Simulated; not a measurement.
# Se6Zr2, a composed functional: a self-consistent calculation at fixed positions

Program: an electronic-structure code (development build), plane waves with its own PAW datasets. The cell is a slab in vacuum. It was generated, and needn't be a real material.

## Input

Lengths are in Å, energies in eV and positions fractional. Keys for the starting density, mixing and convergence are left out.

```yaml
crystal:
  lattice:
    - [3.778713, 0.0, 0.0]
    - [0.045655, 11.518326, 0.0]
    - [0.0, 0.0, 20.27697717]
  atoms:
    - { symbol: Se, position: [0.255443, 0.411389, 0.5045639] }
    - { symbol: Se, position: [0.764381, 0.199268, 0.5779219] }
    - { symbol: Zr, position: [0.271672, 0.614683, 0.41919463] }
    - { symbol: Zr, position: [0.732267, 0.300997, 0.45029234] }
    - { symbol: Se, position: [0.248355, 0.939834, 0.58080537] }
    - { symbol: Se, position: [0.717121, 0.676387, 0.52940432] }
    - { symbol: Se, position: [0.221026, 0.111576, 0.44048483] }
    - { symbol: Se, position: [0.825278, 0.807481, 0.42886768] }
kpoints:
  mp_grid: { grid: [5, 2, 1], shift: [0.5, 0.0, 0.0] }
magnetization:
  spin_polarized: false
scf:
  occupations: { method: fermi_dirac }
  lower_state_search: "off"
hamiltonian:
  pseudopotentials: { kind: paw }
  xc: { exchange: { rpw86: 0.25, slater: 0.75 }, correlation: pbesol }
efield:
  axis: 3
  dipole_correction: true
basis:
  ecutwfc: 420
```

## Result

- Free energy: -40517.3350 eV per cell, -5064.6669 eV per atom (its zero depends on the PAW datasets)
- Energy extrapolated to zero smearing: -40517.1488 eV per cell
- Valence electrons: 120
- k-points at the start of the run: 6
- Spin: not polarised

Electrons near each atom are the smooth valence density's integral over a sphere (radii in Å: Se 1.40, Zr 1.40). The spheres may overlap, only waves up to 11 Å⁻¹ are summed, and the values aren't ionic charges.

| Atom | Electrons |
|---|---|
| Se 1 | 15.11 |
| Se 2 | 14.56 |
| Zr 3 | 9.73 |
| Zr 4 | 9.95 |
| Se 5 | 14.43 |
| Se 6 | 14.73 |
| Se 7 | 14.73 |
| Se 8 | 14.78 |

Long-wave Fourier components of the smooth valence density, as its integral over the cell times exp(-iG·r), in electrons:

| h k l | d, Å | Re | Im |
|---|---|---|---|
| 0 0 1 | 20.277 | -110 | -3.35 |
| 0 1 0 | 11.518 | 4.71 | -2.18 |
| 0 0 2 | 10.139 | 82.2 | 6.02 |
| 0 1 1 | 10.015 | 2.35 | 8.45 |
| 0 1 -1 | 10.015 | -7.01 | -3.52 |
| 0 1 2 | 7.610 | -11.2 | -12.3 |
| 0 1 -2 | 7.610 | 2.96 | 6.05 |
| 0 0 3 | 6.759 | -45.6 | -7.63 |
| 0 1 3 | 5.830 | 18.6 | 12.0 |
| 0 1 -3 | 5.830 | 6.88 | -4.35 |
| 0 2 0 | 5.759 | -17.9 | -5.64 |
| 0 2 1 | 5.540 | 13.5 | 8.34 |
| 0 2 -1 | 5.540 | 19.4 | 1.03 |
| 0 0 4 | 5.069 | 9.77 | 8.11 |

This state isn't known to be the ground state.
